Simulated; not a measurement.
# As2Cu4, HSE06: a self-consistent calculation at fixed positions

Program: an electronic-structure code (development build), plane waves with its own PAW datasets. The cell is strained, with displaced atoms. It was generated, and needn't be a real material.

## Input

Lengths are in Å, energies in eV and positions fractional. Keys for the starting density, mixing and convergence are left out.

```yaml
crystal:
  lattice:
    - [3.806401, -0.069127, 0.031884]
    - [-0.069127, 3.812072, -0.106682]
    - [0.050015, -0.167345, 6.015588]
  atoms:
    - { symbol: As, position: [0.971212, 0.52, 0.694077], spin: 0.0 }
    - { symbol: As, position: [0.482753, 0.97454, 0.300169], spin: 0.0 }
    - { symbol: Cu, position: [0.991399, 0.014167, 0.001432], spin: 1.0 }
    - { symbol: Cu, position: [0.538181, 0.51888, 0.997658], spin: 1.0 }
    - { symbol: Cu, position: [0.955774, 0.468216, 0.291639], spin: 1.0 }
    - { symbol: Cu, position: [0.47423, 0.003082, 0.676517], spin: 1.0 }
kpoints:
  mp_grid: { grid: [3, 3, 2], shift: [0, 0, 0] }
magnetization:
  spin_polarized: true
scf:
  occupations: { method: fermi_dirac }
hamiltonian:
  pseudopotentials: { kind: paw }
  xc: hse06
basis:
  ecutwfc: 420
```

## Result

The hybrid ran on the mesh above. Its free energy and density were then corrected to a 5×5×3 mesh, by adding the change that a PBE run showed between the two meshes.

- Free energy: -36210.9954 eV per cell, -6035.1659 eV per atom (its zero depends on the PAW datasets)
- Valence electrons: 106
- k-points at the start of the run: 10
- Spin: collinear, with every site's spin moment under 0.01 μB

Electrons near each atom are the smooth valence density's integral over a sphere (radii in Å: As 1.40, Cu 1.40). The spheres may overlap, only waves up to 11 Å⁻¹ are summed, and the values aren't ionic charges.

| Atom | Electrons |
|---|---|
| As 1 | 14.07 |
| As 2 | 14.16 |
| Cu 3 | 18.69 |
| Cu 4 | 18.76 |
| Cu 5 | 18.67 |
| Cu 6 | 18.67 |

Long-wave Fourier components of the smooth valence density, as its integral over the cell times exp(-iG·r), in electrons:

| h k l | d, Å | Re | Im |
|---|---|---|---|
| 0 0 1 | 6.008 | 14.1 | -1.31 |
| 0 1 0 | 3.806 | 0.31 | 0.24 |
| 1 0 0 | 3.804 | -0.09 | 7.31 |
| 0 1 -1 | 3.299 | -0.16 | -7.36 |
| 1 0 1 | 3.236 | 6.28 | -3.90 |
| 1 0 -1 | 3.192 | -0.31 | 12.2 |
| 0 1 1 | 3.138 | -4.76 | 8.19 |
| 0 0 2 | 3.004 | -7.96 | -4.80 |
| 1 -1 0 | 2.740 | -18.3 | -5.67 |
| 1 1 0 | 2.644 | -17.2 | -16.6 |
| 1 -1 1 | 2.542 | 45.8 | 4.08 |
| 1 -1 -1 | 2.446 | 36.6 | 0.72 |
| 1 1 -1 | 2.445 | 45.6 | -1.34 |
| 0 1 -2 | 2.424 | 2.01 | 7.89 |

This state isn't known to be the ground state.
